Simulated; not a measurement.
# Be2Cu2, a composed functional: a self-consistent calculation at fixed positions

Program: an electronic-structure code (development build), plane waves with its own PAW datasets. The cell is disordered. It was generated, and needn't be a real material.

## Input

Lengths are in Å, energies in eV and positions fractional. Keys for the starting density, mixing and convergence are left out.

```yaml
crystal:
  lattice:
    - [3.178721, 0.47178, -0.350727]
    - [0.727026, 4.098971, -0.083398]
    - [-0.00619, 0.250095, 3.480846]
  atoms:
    - { symbol: Be, position: [0.799217, 0.87013, 0.056882] }
    - { symbol: Be, position: [0.814718, 0.437318, 0.391549] }
    - { symbol: Cu, position: [0.341376, 0.932768, 0.512207] }
    - { symbol: Cu, position: [0.323295, 0.412448, 0.904037] }
kpoints:
  mp_grid: { grid: [6, 5, 5], shift: [0.5, 0.0, 0.0] }
magnetization:
  spin_polarized: false
scf:
  occupations: { method: fermi_dirac }
  lower_state_search: "off"
hamiltonian:
  pseudopotentials: { kind: paw }
  xc: { exchange: b88, correlation: none }
basis:
  ecutwfc: 420
```

## Result

- Free energy: -13369.6884 eV per cell, -3342.4221 eV per atom (its zero depends on the PAW datasets)
- Energy extrapolated to zero smearing: -13369.6712 eV per cell
- Valence electrons: 42
- k-points at the start of the run: 75
- Spin: not polarised

Electrons near each atom are the smooth valence density's integral over a sphere (radii in Å: Be 1.31, Cu 1.40). The spheres may overlap, only waves up to 11 Å⁻¹ are summed, and the values aren't ionic charges.

| Atom | Electrons |
|---|---|
| Be 1 | 2.06 |
| Be 2 | 2.10 |
| Cu 3 | 18.83 |
| Cu 4 | 18.80 |

Long-wave Fourier components of the smooth valence density, as the integral over the cell of the density times exp(-iG·r), in electrons:

| h k l | d, Å | Re | Im |
|---|---|---|---|
| 0 1 0 | 3.933 | 0.71 | -1.47 |
| 0 0 1 | 3.459 | -2.55 | 9.12 |
| 1 0 0 | 3.042 | -14.1 | -24.3 |
| 1 1 0 | 2.906 | -3.79 | 0.02 |
| 0 1 1 | 2.717 | -18.1 | -16.8 |
| 0 1 -1 | 2.493 | -24.5 | -5.46 |
| 1 0 -1 | 2.437 | -5.46 | 5.26 |
| 1 1 -1 | 2.285 | 7.06 | 23.5 |
| 1 1 1 | 2.170 | -5.05 | 21.2 |
| 1 0 1 | 2.158 | 9.07 | -2.34 |
| 1 -1 0 | 2.099 | 0.11 | -0.14 |
| 1 2 0 | 1.968 | 9.62 | -19.7 |
| 0 2 0 | 1.967 | 12.4 | 18.2 |
| 1 -1 -1 | 1.909 | 19.5 | 6.11 |

This state isn't known to be the ground state.
